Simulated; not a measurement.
# N8C4Pb4, r2SCAN: a self-consistent calculation at fixed positions

Program: an electronic-structure code (development build), plane waves with its own PAW datasets. The cell is disordered. It was generated, and needn't be a real material.

## Input

Lengths are in Å, energies in eV and positions fractional. Keys for the starting density, mixing and convergence are left out.

```yaml
crystal:
  lattice:
    - [7.494174, -1.100873, -1.57762]
    - [0.253782, 6.125134, 0.363086]
    - [-0.65469, -1.136967, 5.692704]
  atoms:
    - { symbol: "N", position: [0.004971, 0.373161, 0.047026] }
    - { symbol: "N", position: [0.590687, 0.519199, 0.735632] }
    - { symbol: "N", position: [0.866178, 0.059392, 0.75089] }
    - { symbol: "N", position: [0.166823, 0.11847, 0.979683] }
    - { symbol: C, position: [0.709756, 0.265985, 0.922601] }
    - { symbol: C, position: [0.360229, 0.877398, 0.041955] }
    - { symbol: C, position: [0.652015, 0.880996, 0.871933] }
    - { symbol: C, position: [0.893331, 0.719474, 0.800172] }
    - { symbol: Pb, position: [0.357371, 0.076506, 0.651928] }
    - { symbol: Pb, position: [0.331147, 0.589196, 0.349186] }
    - { symbol: Pb, position: [0.609153, 0.237336, 0.329464] }
    - { symbol: Pb, position: [0.04113, 0.388326, 0.597432] }
    - { symbol: "N", position: [0.383117, 0.481505, 0.916126] }
    - { symbol: "N", position: [0.001854, 0.72477, 0.192528] }
    - { symbol: "N", position: [0.867154, 0.012923, 0.220684] }
    - { symbol: "N", position: [0.645788, 0.66344, 0.145178] }
kpoints:
  mp_grid: { grid: [3, 3, 3], shift: [0.5, 0.0, 0.0] }
magnetization:
  spin_polarized: false
scf:
  occupations: { method: fermi_dirac, width: 0.0115 }
  lower_state_search: "off"
hamiltonian:
  pseudopotentials: { kind: paw }
  xc: r2scan
basis:
  ecutwfc: 500
```

## Result

- Free energy: -51716.7521 eV per cell, -3232.2970 eV per atom (its zero depends on the PAW datasets)
- Energy extrapolated to zero smearing: -51716.7494 eV per cell
- Valence electrons: 112
- k-points at the start of the run: 14
- Spin: not polarised

Electrons near each atom are the smooth valence density's integral over a sphere (radii in Å: N 1.02, C 1.06, Pb 1.40). The spheres may overlap, only waves up to 11 Å⁻¹ are summed, and the values aren't ionic charges.

| Atom | Electrons |
|---|---|
| N 1 | 4.26 |
| N 2 | 4.29 |
| N 3 | 4.25 |
| N 4 | 4.22 |
| C 5 | 3.04 |
| C 6 | 3.05 |
| C 7 | 3.00 |
| C 8 | 2.94 |
| Pb 9 | 11.88 |
| Pb 10 | 11.85 |
| Pb 11 | 11.85 |
| Pb 12 | 11.82 |
| N 13 | 4.32 |
| N 14 | 4.20 |
| N 15 | 4.20 |
| N 16 | 4.17 |

Long-wave Fourier components of the smooth valence density, as its integral over the cell times exp(-iG·r), in electrons:

| h k l | d, Å | Re | Im |
|---|---|---|---|
| 1 0 0 | 7.331 | -6.01 | -4.02 |
| 0 1 0 | 6.000 | -6.60 | -13.4 |
| 0 0 1 | 5.516 | -0.83 | 1.08 |
| 1 0 -1 | 5.227 | 0.34 | 3.03 |
| 1 -1 0 | 5.061 | -4.24 | 6.29 |
| 0 1 -1 | 4.486 | -2.61 | 2.32 |
| 1 1 0 | 4.314 | 0.93 | 3.14 |
| 1 1 -1 | 4.057 | -12.6 | 12.6 |
| 1 0 1 | 3.883 | 6.00 | 10.7 |
| 1 -1 -1 | 3.835 | 7.29 | -5.38 |
| 0 1 1 | 3.737 | 11.7 | 13.5 |
| 2 0 0 | 3.666 | 5.63 | 5.21 |
| 1 -1 1 | 3.632 | 12.9 | 5.16 |
| 2 0 -1 | 3.591 | 2.86 | -4.35 |

This state isn't known to be the ground state.
